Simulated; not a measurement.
# LuBr, r2SCAN: a self-consistent calculation at fixed positions

Program: an electronic-structure code (development build), plane waves with its own PAW datasets. The cell is a known structure type with other elements put in, then strained and with its atoms displaced. It was generated, and needn't be a real material.

## Input

Lengths are in Å, energies in eV and positions fractional. Keys for the starting density, mixing and convergence are left out.

```yaml
crystal:
  lattice:
    - [-0.03172, 3.049918, 2.929347]
    - [2.957294, -0.06876, 2.966387]
    - [2.898828, 3.028492, -0.010294]
  atoms:
    - { symbol: Lu, position: [0.000774, 0.994639, 0.002521] }
    - { symbol: Br, position: [0.501154, 0.487761, 0.524958] }
kpoints:
  mp_grid: { grid: [5, 5, 5], shift: [0.0, 0.0, 0.0] }
magnetization:
  spin_polarized: false
scf:
  occupations: { method: fermi_dirac, width: 0.0412 }
  lower_state_search: "off"
hamiltonian:
  pseudopotentials: { kind: paw }
  xc: r2scan
basis:
  ecutwfc: 500
```

## Result

- Free energy: -17537.3601 eV per cell, -8768.6801 eV per atom (its zero depends on the PAW datasets)
- Energy extrapolated to zero smearing: -17537.3542 eV per cell
- Valence electrons: 32
- k-points at the start of the run: 63
- Spin: not polarised

Electrons near each atom are the smooth valence density's integral over a sphere (radii in Å: Lu 1.40, Br 1.40). The spheres may overlap, only waves up to 11 Å⁻¹ are summed, and the values aren't ionic charges.

| Atom | Electrons |
|---|---|
| Lu 1 | 22.79 |
| Br 2 | 6.19 |

Long-wave Fourier components of the smooth valence density, as its integral over the cell times exp(-iG·r), in electrons:

| h k l | d, Å | Re | Im |
|---|---|---|---|
| 0 1 0 | 3.513 | 15.1 | 0.35 |
| 1 0 0 | 3.456 | 14.9 | -0.07 |
| 0 0 1 | 3.423 | 14.9 | 0.27 |
| 1 1 1 | 3.409 | 14.9 | 0.55 |
| 1 0 1 | 3.072 | 20.2 | -0.82 |
| 1 1 0 | 2.953 | 19.6 | 0.67 |
| 0 1 1 | 2.943 | 19.6 | 0.09 |
| 1 -1 0 | 2.158 | 14.7 | -0.62 |
| 0 1 -1 | 2.146 | 14.6 | 0.94 |
| 2 1 1 | 2.113 | 14.3 | 0.01 |
| 1 1 2 | 2.094 | 14.2 | -0.28 |
| 1 2 1 | 2.094 | 14.2 | 0.60 |
| 1 0 -1 | 2.075 | 14.0 | 0.29 |
| 1 -1 1 | 1.864 | 11.2 | -0.54 |

This state isn't known to be the ground state.
